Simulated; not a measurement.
# V4O12Li4, PBE +U: a self-consistent calculation at fixed positions

Program: an electronic-structure code (development build), plane waves with its own PAW datasets. The cell is a known structure type with other elements put in, at an estimated volume. It was generated, and needn't be a real material.

## Input

Lengths are in Å, energies in eV and positions fractional. Keys for the starting density, mixing and convergence are left out.

```yaml
crystal:
  lattice:
    - [0.0, 8.86161821, 0.0]
    - [5.1162648, 0.0, 0.0]
    - [0.0, -2.95387274, 4.5914598]
  atoms:
    - { symbol: V, position: [4.0e-05, 0.0, 0.00012] }
    - { symbol: V, position: [0.50004, 0.5, 0.00012] }
    - { symbol: V, position: [4.0e-05, 0.5, 0.50012] }
    - { symbol: V, position: [0.50004, 0.0, 0.50012] }
    - { symbol: O, position: [0.23536, 0.87654, 0.1917] }
    - { symbol: O, position: [0.73536, 0.37654, 0.1917] }
    - { symbol: O, position: [0.41644, 0.30454, 0.1917] }
    - { symbol: O, position: [0.91644, 0.80454, 0.1917] }
    - { symbol: O, position: [0.0399, 0.31892, 0.1917] }
    - { symbol: O, position: [0.5399, 0.81892, 0.1917] }
    - { symbol: O, position: [0.0399, 0.18108, 0.6917] }
    - { symbol: O, position: [0.5399, 0.68108, 0.6917] }
    - { symbol: O, position: [0.23536, 0.62346, 0.6917] }
    - { symbol: O, position: [0.73536, 0.12346, 0.6917] }
    - { symbol: O, position: [0.41644, 0.19546, 0.6917] }
    - { symbol: O, position: [0.91644, 0.69546, 0.6917] }
    - { symbol: Li, position: [0.2804, 0.0, 0.8412] }
    - { symbol: Li, position: [0.7804, 0.5, 0.8412] }
    - { symbol: Li, position: [0.2804, 0.5, 0.3412] }
    - { symbol: Li, position: [0.7804, 0.0, 0.3412] }
kpoints:
  mp_grid: { grid: [3, 4, 4], shift: [0.5, 0.0, 0.5] }
magnetization:
  spin_polarized: false
scf:
  occupations: { method: fermi_dirac, width: 0.0279 }
hamiltonian:
  pseudopotentials: { kind: paw }
  xc: pbe
  hubbard:
    projectors: all-electron-ortho-atomic
    sites: [{ species: V, l: d, u_eff: 6.24 }]
basis:
  ecutwfc: 420
```

## Result

- Free energy: -19264.9508 eV per cell, -963.2475 eV per atom (its zero depends on the PAW datasets)
- Energy extrapolated to zero smearing: -19264.9508 eV per cell
- Valence electrons: 136
- k-points at the start of the run: 18
- Spin: not polarised

Electrons near each atom are the smooth valence density's integral over a sphere (radii in Å: V 1.40, O 0.95, Li 1.40). The spheres may overlap, only waves up to 11 Å⁻¹ are summed, and the values aren't ionic charges.

| Atom | Electrons |
|---|---|
| V 1 | 12.87 |
| V 2 | 12.87 |
| V 3 | 12.87 |
| V 4 | 12.87 |
| O 5 | 5.65 |
| O 6 | 5.65 |
| O 7 | 5.65 |
| O 8 | 5.65 |
| O 9 | 5.65 |
| O 10 | 5.65 |
| O 11 | 5.65 |
| O 12 | 5.65 |
| O 13 | 5.65 |
| O 14 | 5.65 |
| O 15 | 5.65 |
| O 16 | 5.65 |
| Li 17 | 3.23 |
| Li 18 | 3.23 |
| Li 19 | 3.23 |
| Li 20 | 3.23 |

Eigenvalues of the Hubbard occupation matrices (for one spin):

- V 1 3d: 0.24 0.24 0.24 0.39 0.39
- V 2 3d: 0.24 0.24 0.24 0.39 0.39
- V 3 3d: 0.24 0.24 0.24 0.39 0.39
- V 4 3d: 0.24 0.24 0.24 0.39 0.39

Long-wave Fourier components of the smooth valence density, as the integral over the cell of the density times exp(-iG·r), in electrons:

| h k l | d, Å | Re | Im |
|---|---|---|---|
| 1 1 -1 | 3.726 | 36.7 | -7.03 |
| 1 -1 -1 | 3.726 | 36.7 | -7.03 |
| 2 0 0 | 3.726 | 36.7 | 7.03 |
| 1 1 1 | 2.719 | 27.7 | -7.01 |
| 1 -1 1 | 2.719 | 27.7 | -7.01 |
| 2 0 -2 | 2.719 | 27.7 | 7.01 |
| 0 2 0 | 2.558 | 12.9 | 0.00 |
| 3 1 -1 | 2.558 | 12.9 | 0.00 |
| 3 -1 -1 | 2.558 | 12.9 | 0.00 |
| 0 0 2 | 2.296 | -8.54 | -23.0 |
| 0 2 1 | 2.235 | 30.9 | 12.0 |
| 0 2 -1 | 2.235 | -30.9 | 12.0 |
| 3 1 -2 | 2.235 | 30.9 | -12.0 |
| 3 -1 -2 | 2.235 | -30.9 | 12.0 |

This state isn't known to be the ground state.
